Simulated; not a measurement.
# La3Mg3Bi3, a composed functional: a self-consistent calculation at fixed positions

Program: an electronic-structure code (development build), plane waves with its own PAW datasets. The cell is a known structure type with other elements put in, then strained and with its atoms displaced. It was generated, and needn't be a real material.

## Input

Lengths are in Å, energies in eV and positions fractional. Keys for the starting density, mixing and convergence are left out.

```yaml
crystal:
  lattice:
    - [7.744634, -0.054392, -0.00644]
    - [-3.919421, 6.828927, -0.132865]
    - [-0.003939, -0.096105, 4.718739]
  atoms:
    - { symbol: La, position: [0.466116, 0.016817, 0.007131] }
    - { symbol: La, position: [0.59363, 0.563202, 0.090003] }
    - { symbol: La, position: [0.973615, 0.393134, 0.97283] }
    - { symbol: Mg, position: [0.734988, 0.001482, 0.547302] }
    - { symbol: Mg, position: [0.230856, 0.185458, 0.50978] }
    - { symbol: Mg, position: [0.005926, 0.766645, 0.476247] }
    - { symbol: Bi, position: [0.951055, 0.023493, 0.025258] }
    - { symbol: Bi, position: [0.689996, 0.29015, 0.487989] }
    - { symbol: Bi, position: [0.333205, 0.638544, 0.422906] }
kpoints:
  mp_grid: { grid: [3, 3, 4], shift: [0.5, 0.5, 0.0] }
magnetization:
  spin_polarized: false
scf:
  occupations: { method: fermi_dirac }
  lower_state_search: "off"
hamiltonian:
  pseudopotentials: { kind: paw }
  xc: { exchange: rpw86, correlation: pbe }
basis:
  ecutwfc: 420
```

## Result

- Free energy: -62168.0148 eV per cell, -6907.5572 eV per atom (its zero depends on the PAW datasets)
- Energy extrapolated to zero smearing: -62167.8947 eV per cell
- Valence electrons: 108
- k-points at the start of the run: 19
- Spin: not polarised

Electrons near each atom are the smooth valence density's integral over a sphere (radii in Å: La 1.40, Mg 1.40, Bi 1.40). The spheres may overlap, only waves up to 11 Å⁻¹ are summed, and the values aren't ionic charges.

| Atom | Electrons |
|---|---|
| La 1 | 8.34 |
| La 2 | 8.31 |
| La 3 | 8.42 |
| Mg 4 | 9.27 |
| Mg 5 | 8.93 |
| Mg 6 | 8.90 |
| Bi 7 | 13.10 |
| Bi 8 | 13.26 |
| Bi 9 | 13.08 |

Long-wave Fourier components of the smooth valence density, as its integral over the cell times exp(-iG·r), in electrons:

| h k l | d, Å | Re | Im |
|---|---|---|---|
| 0 1 0 | 6.797 | 8.71 | -6.97 |
| 1 -1 0 | 6.770 | -2.28 | 7.55 |
| 1 0 0 | 6.689 | 3.29 | 8.90 |
| 0 0 1 | 4.716 | -15.2 | -9.12 |
| 0 1 -1 | 3.950 | -2.73 | -7.32 |
| 1 -2 0 | 3.935 | 13.2 | -0.83 |
| 1 -1 1 | 3.903 | 7.19 | 1.71 |
| 1 0 -1 | 3.894 | 8.75 | 0.88 |
| 1 1 0 | 3.887 | 17.0 | 6.58 |
| 2 -1 0 | 3.872 | 12.2 | -8.52 |
| 1 -1 -1 | 3.837 | 6.83 | 7.15 |
| 1 0 1 | 3.816 | 2.17 | 7.89 |
| 0 1 1 | 3.803 | 9.16 | 4.49 |
| 0 2 0 | 3.398 | 3.30 | -10.9 |

This state isn't known to be the ground state.
